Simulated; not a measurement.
# Li4Fe2Si2O7, r2SCAN: a self-consistent calculation at fixed positions

Program: an electronic-structure code (development build), plane waves with its own PAW datasets. The cell is a crystal's, with a point defect. It was generated, and needn't be a real material.

## Input

Lengths are in Å, energies in eV and positions fractional. Keys for the starting density, mixing and convergence are left out.

```yaml
crystal:
  lattice:
    - [6.168094, -0.018407, 0.011271]
    - [-0.015691, 5.289512, 0.023348]
    - [0.008927, 0.021694, 4.979691]
  atoms:
    - { symbol: Li, position: [0.241447, 0.319299, 0.004162] }
    - { symbol: Li, position: [0.257529, 0.65678, 0.522962] }
    - { symbol: Li, position: [0.748341, 0.334516, 0.005189] }
    - { symbol: Li, position: [0.751289, 0.669042, 0.513586] }
    - { symbol: Fe, position: [0.489826, 0.836105, 0.006408] }
    - { symbol: Fe, position: [0.002987, 0.176665, 0.489625] }
    - { symbol: Si, position: [0.001637, 0.826515, 0.013885] }
    - { symbol: Si, position: [0.501096, 0.180637, 0.512175] }
    - { symbol: O, position: [0.235258, 0.675264, 0.910246] }
    - { symbol: O, position: [0.268115, 0.309028, 0.401973] }
    - { symbol: O, position: [0.781731, 0.675059, 0.894735] }
    - { symbol: O, position: [0.717179, 0.313042, 0.405195] }
    - { symbol: O, position: [0.006119, 0.124606, 0.936722] }
    - { symbol: O, position: [0.498167, 0.163996, 0.852479] }
    - { symbol: O, position: [0.010639, 0.826673, 0.338472] }
kpoints:
  mp_grid: { grid: [3, 4, 4], shift: [0.5, 0.0, 0.5] }
magnetization:
  spin_polarized: false
scf:
  occupations: { method: fermi_dirac }
  lower_state_search: "off"
hamiltonian:
  pseudopotentials: { kind: paw }
  xc: r2scan
basis:
  ecutwfc: 500
```

## Result

- Free energy: -15057.8163 eV per cell, -1003.8544 eV per atom (its zero depends on the PAW datasets)
- Energy extrapolated to zero smearing: -15057.7027 eV per cell
- Valence electrons: 94
- k-points at the start of the run: 24
- Spin: not polarised

Electrons near each atom are the smooth valence density's integral over a sphere (radii in Å: Li 1.40, Fe 1.40, Si 1.40, O 0.95). The spheres may overlap, only waves up to 11 Å⁻¹ are summed, and the values aren't ionic charges.

| Atom | Electrons |
|---|---|
| Li 1 | 4.03 |
| Li 2 | 3.41 |
| Li 3 | 3.76 |
| Li 4 | 3.41 |
| Fe 5 | 15.93 |
| Fe 6 | 15.94 |
| Si 7 | 6.76 |
| Si 8 | 5.84 |
| O 9 | 5.85 |
| O 10 | 5.88 |
| O 11 | 5.83 |
| O 12 | 5.90 |
| O 13 | 5.86 |
| O 14 | 5.85 |
| O 15 | 5.88 |

Long-wave Fourier components of the smooth valence density, as its integral over the cell times exp(-iG·r), in electrons:

| h k l | d, Å | Re | Im |
|---|---|---|---|
| 1 0 0 | 6.168 | 5.46 | -2.04 |
| 0 1 0 | 5.289 | 11.3 | -4.86 |
| 0 0 1 | 4.979 | 5.43 | 0.72 |
| 1 -1 0 | 4.027 | 1.98 | 10.5 |
| 1 1 0 | 4.003 | 2.76 | -12.5 |
| 1 0 1 | 3.881 | -21.1 | -6.15 |
| 1 0 -1 | 3.868 | -19.9 | 4.12 |
| 0 1 1 | 3.642 | 1.68 | 23.9 |
| 0 1 -1 | 3.610 | 6.28 | 23.7 |
| 1 -1 -1 | 3.138 | -11.0 | 4.90 |
| 1 1 1 | 3.134 | -9.34 | -6.62 |
| 1 -1 1 | 3.125 | -12.2 | -0.63 |
| 1 1 -1 | 3.106 | -10.4 | 0.67 |
| 2 0 0 | 3.084 | 13.5 | 0.24 |

This state isn't known to be the ground state.
